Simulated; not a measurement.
# Cd6Te6, LDA: a self-consistent calculation at fixed positions

Program: an electronic-structure code (development build), plane waves with its own PAW datasets. The cell is a slab in vacuum. It was generated, and needn't be a real material.

## Input

Lengths are in Å, energies in eV and positions fractional. Keys for the starting density, mixing and convergence are left out.

```yaml
crystal:
  lattice:
    - [4.283913, 0.0, 0.0]
    - [-0.06161, 4.553233, 0.0]
    - [0.0, 0.0, 34.82383441]
  atoms:
    - { symbol: Cd, position: [0.080505, 0.934976, 0.2440857] }
    - { symbol: Cd, position: [0.623176, 0.364027, 0.34091885] }
    - { symbol: Cd, position: [0.117545, 0.836509, 0.43118803] }
    - { symbol: Cd, position: [0.624703, 0.308828, 0.51894995] }
    - { symbol: Cd, position: [0.127409, 0.816023, 0.62179475] }
    - { symbol: Cd, position: [0.647856, 0.278427, 0.70967377] }
    - { symbol: Te, position: [0.576254, 0.879976, 0.294632] }
    - { symbol: Te, position: [0.095504, 0.303707, 0.39258026] }
    - { symbol: Te, position: [0.571219, 0.856698, 0.48233645] }
    - { symbol: Te, position: [0.129152, 0.34623, 0.57510241] }
    - { symbol: Te, position: [0.590955, 0.769098, 0.67036338] }
    - { symbol: Te, position: [0.101935, 0.265068, 0.7559143] }
kpoints:
  mp_grid: { grid: [4, 4, 1], shift: [0.0, 0.0, 0.0] }
magnetization:
  spin_polarized: false
scf:
  occupations: { method: fermi_dirac }
  lower_state_search: "off"
hamiltonian:
  pseudopotentials: { kind: paw }
  xc: lda
efield:
  axis: 3
  dipole_correction: true
basis:
  ecutwfc: 420
```

## Result

- Free energy: -89670.2115 eV per cell, -7472.5176 eV per atom (its zero depends on the PAW datasets)
- Energy extrapolated to zero smearing: -89670.1234 eV per cell
- Valence electrons: 216
- k-points at the start of the run: 10
- Spin: not polarised

Electrons near each atom are the smooth valence density's integral over a sphere (radii in Å: Cd 1.40, Te 1.40). The spheres may overlap, only waves up to 11 Å⁻¹ are summed, and the values aren't ionic charges.

| Atom | Electrons |
|---|---|
| Cd 1 | 18.67 |
| Cd 2 | 18.78 |
| Cd 3 | 18.92 |
| Cd 4 | 18.89 |
| Cd 5 | 18.83 |
| Cd 6 | 18.97 |
| Te 7 | 14.18 |
| Te 8 | 14.27 |
| Te 9 | 14.33 |
| Te 10 | 14.16 |
| Te 11 | 14.26 |
| Te 12 | 14.07 |

Long-wave Fourier components of the smooth valence density, as its integral over the cell times exp(-iG·r), in electrons:

| h k l | d, Å | Re | Im |
|---|---|---|---|
| 0 0 1 | 34.824 | -121 | 0.56 |
| 0 0 2 | 17.412 | -21.8 | -0.07 |
| 0 0 3 | 11.608 | 34.7 | -4.64 |
| 0 0 4 | 8.706 | 21.5 | 9.49 |
| 0 0 5 | 6.965 | -18.1 | -5.41 |
| 0 0 6 | 5.804 | -14.0 | -3.23 |
| 0 0 7 | 4.975 | 2.20 | 2.21 |
| 0 1 0 | 4.553 | 16.5 | -11.9 |
| 0 1 1 | 4.515 | 16.1 | -16.1 |
| 0 1 -1 | 4.515 | -18.0 | 21.0 |
| 0 1 2 | 4.405 | -0.48 | 5.47 |
| 0 1 -2 | 4.405 | -24.9 | 8.34 |
| 0 0 8 | 4.353 | 17.7 | 4.77 |
| 1 0 0 | 4.284 | 0.89 | -0.12 |

This state isn't known to be the ground state.
